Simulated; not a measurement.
# Yb4Cd2Sb4Na, PBE: a self-consistent calculation at fixed positions

Program: an electronic-structure code (development build), plane waves with its own PAW datasets. The cell is a crystal's, with a point defect. It was generated, and needn't be a real material.

## Input

Lengths are in Å, energies in eV and positions fractional. Keys for the starting density, mixing and convergence are left out.

```yaml
crystal:
  lattice:
    - [4.778212, 0.029345, -0.045592]
    - [2.33377, -8.914157, 0.112219]
    - [0.070861, 0.11128, -7.406671]
  atoms:
    - { symbol: Yb, position: [0.289998, 0.395327, 0.471805] }
    - { symbol: Yb, position: [0.693409, 0.611584, 0.972339] }
    - { symbol: Yb, position: [0.480088, 0.04838, 0.778757] }
    - { symbol: Yb, position: [0.533079, 0.952021, 0.283726] }
    - { symbol: Cd, position: [0.111672, 0.796404, 0.592993] }
    - { symbol: Cd, position: [0.889078, 0.202519, 0.10527] }
    - { symbol: Sb, position: [0.076647, 0.862596, 0.994051] }
    - { symbol: Sb, position: [0.919573, 0.136552, 0.511841] }
    - { symbol: Sb, position: [0.328871, 0.355176, 0.993785] }
    - { symbol: Sb, position: [0.673514, 0.638548, 0.489639] }
    - { symbol: Na, position: [0.960281, 0.307402, 0.827738] }
kpoints:
  mp_grid: { grid: [4, 2, 3], shift: [0.0, 0.5, 0.5] }
magnetization:
  spin_polarized: false
scf:
  occupations: { method: fermi_dirac }
  lower_state_search: "off"
hamiltonian:
  pseudopotentials: { kind: paw }
  xc: pbe
basis:
  ecutwfc: 420
```

## Result

- Free energy: -99117.6205 eV per cell, -9010.6928 eV per atom (its zero depends on the PAW datasets)
- Energy extrapolated to zero smearing: -99117.4884 eV per cell
- Valence electrons: 205
- k-points at the start of the run: 12
- Spin: not polarised

Electrons near each atom are the smooth valence density's integral over a sphere (radii in Å: Yb 1.40, Cd 1.40, Sb 1.40, Na 1.40). The spheres may overlap, only waves up to 11 Å⁻¹ are summed, and the values aren't ionic charges.

| Atom | Electrons |
|---|---|
| Yb 1 | 21.96 |
| Yb 2 | 21.98 |
| Yb 3 | 22.04 |
| Yb 4 | 21.99 |
| Cd 5 | 18.72 |
| Cd 6 | 18.81 |
| Sb 7 | 13.16 |
| Sb 8 | 13.20 |
| Sb 9 | 13.29 |
| Sb 10 | 13.15 |
| Na 11 | 8.96 |

Long-wave Fourier components of the smooth valence density, as its integral over the cell times exp(-iG·r), in electrons:

| h k l | d, Å | Re | Im |
|---|---|---|---|
| 0 1 0 | 8.925 | 16.7 | -7.53 |
| 0 0 1 | 7.403 | 2.50 | 7.47 |
| 0 1 -1 | 5.784 | 2.73 | -6.36 |
| 0 1 1 | 5.616 | -5.06 | -9.20 |
| 1 0 0 | 4.629 | -8.54 | 3.15 |
| 1 1 0 | 4.601 | -14.2 | -6.11 |
| 0 2 0 | 4.463 | -0.71 | 4.15 |
| 1 0 1 | 3.971 | 12.3 | 27.8 |
| 1 1 1 | 3.926 | -3.00 | -23.0 |
| 1 1 -1 | 3.890 | 3.67 | -22.9 |
| 1 0 -1 | 3.880 | -9.21 | 15.8 |
| 0 2 -1 | 3.874 | -17.1 | -5.12 |
| 0 2 1 | 3.772 | 7.29 | -14.1 |
| 1 -1 0 | 3.747 | 6.66 | 9.00 |

This state isn't known to be the ground state.
